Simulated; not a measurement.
# YPd2Sn, PBEsol: a self-consistent calculation at fixed positions

Program: an electronic-structure code (development build), plane waves with its own PAW datasets. The cell is strained, with displaced atoms. It was generated, and needn't be a real material.

## Input

Lengths are in Å, energies in eV and positions fractional. Keys for the starting density, mixing and convergence are left out.

```yaml
crystal:
  lattice:
    - [0.083954, 3.403779, 3.245937]
    - [3.50108, -0.028726, 3.358616]
    - [3.405651, 3.42103, 0.066703]
  atoms:
    - { symbol: "Y", position: [0.551631, 0.450709, 0.480306] }
    - { symbol: Pd, position: [0.332559, 0.265082, 0.248352] }
    - { symbol: Pd, position: [0.737059, 0.782557, 0.744867] }
    - { symbol: Sn, position: [0.970085, 0.997074, 0.018241] }
kpoints:
  mp_grid: { grid: [5, 5, 5], shift: [0.5, 0.0, 0.0] }
magnetization:
  spin_polarized: false
scf:
  occupations: { method: fermi_dirac }
  lower_state_search: "off"
hamiltonian:
  pseudopotentials: { kind: paw }
  xc: pbesol
basis:
  ecutwfc: 420
```

## Result

- Free energy: -23560.8799 eV per cell, -5890.2200 eV per atom (its zero depends on the PAW datasets)
- Energy extrapolated to zero smearing: -23560.8441 eV per cell
- Valence electrons: 61
- k-points at the start of the run: 63
- Spin: not polarised

Electrons near each atom are the smooth valence density's integral over a sphere (radii in Å: Y 1.40, Pd 1.40, Sn 1.40). The spheres may overlap, only waves up to 11 Å⁻¹ are summed, and the values aren't ionic charges.

| Atom | Electrons |
|---|---|
| Y 1 | 9.10 |
| Pd 2 | 17.49 |
| Pd 3 | 17.37 |
| Sn 4 | 12.43 |

Long-wave Fourier components of the smooth valence density, as the integral over the cell of the density times exp(-iG·r), in electrons:

| h k l | d, Å | Re | Im |
|---|---|---|---|
| 0 1 0 | 3.980 | 4.95 | -2.16 |
| 1 1 1 | 3.935 | 9.70 | -2.26 |
| 0 0 1 | 3.829 | 2.77 | -1.95 |
| 1 0 0 | 3.802 | -4.66 | 5.71 |
| 1 0 1 | 3.426 | -8.97 | 4.27 |
| 0 1 1 | 3.408 | -10.9 | 4.97 |
| 1 1 0 | 3.265 | -8.16 | 10.4 |
| 1 2 1 | 2.424 | 26.4 | -6.59 |
| 1 -1 0 | 2.420 | 27.4 | -2.48 |
| 1 1 2 | 2.413 | 27.6 | -5.10 |
| 0 1 -1 | 2.380 | 28.4 | -1.61 |
| 2 1 1 | 2.348 | 22.8 | -7.41 |
| 1 0 -1 | 2.297 | 25.8 | -3.83 |
| 0 2 1 | 2.084 | 1.70 | -2.08 |

This state isn't known to be the ground state.
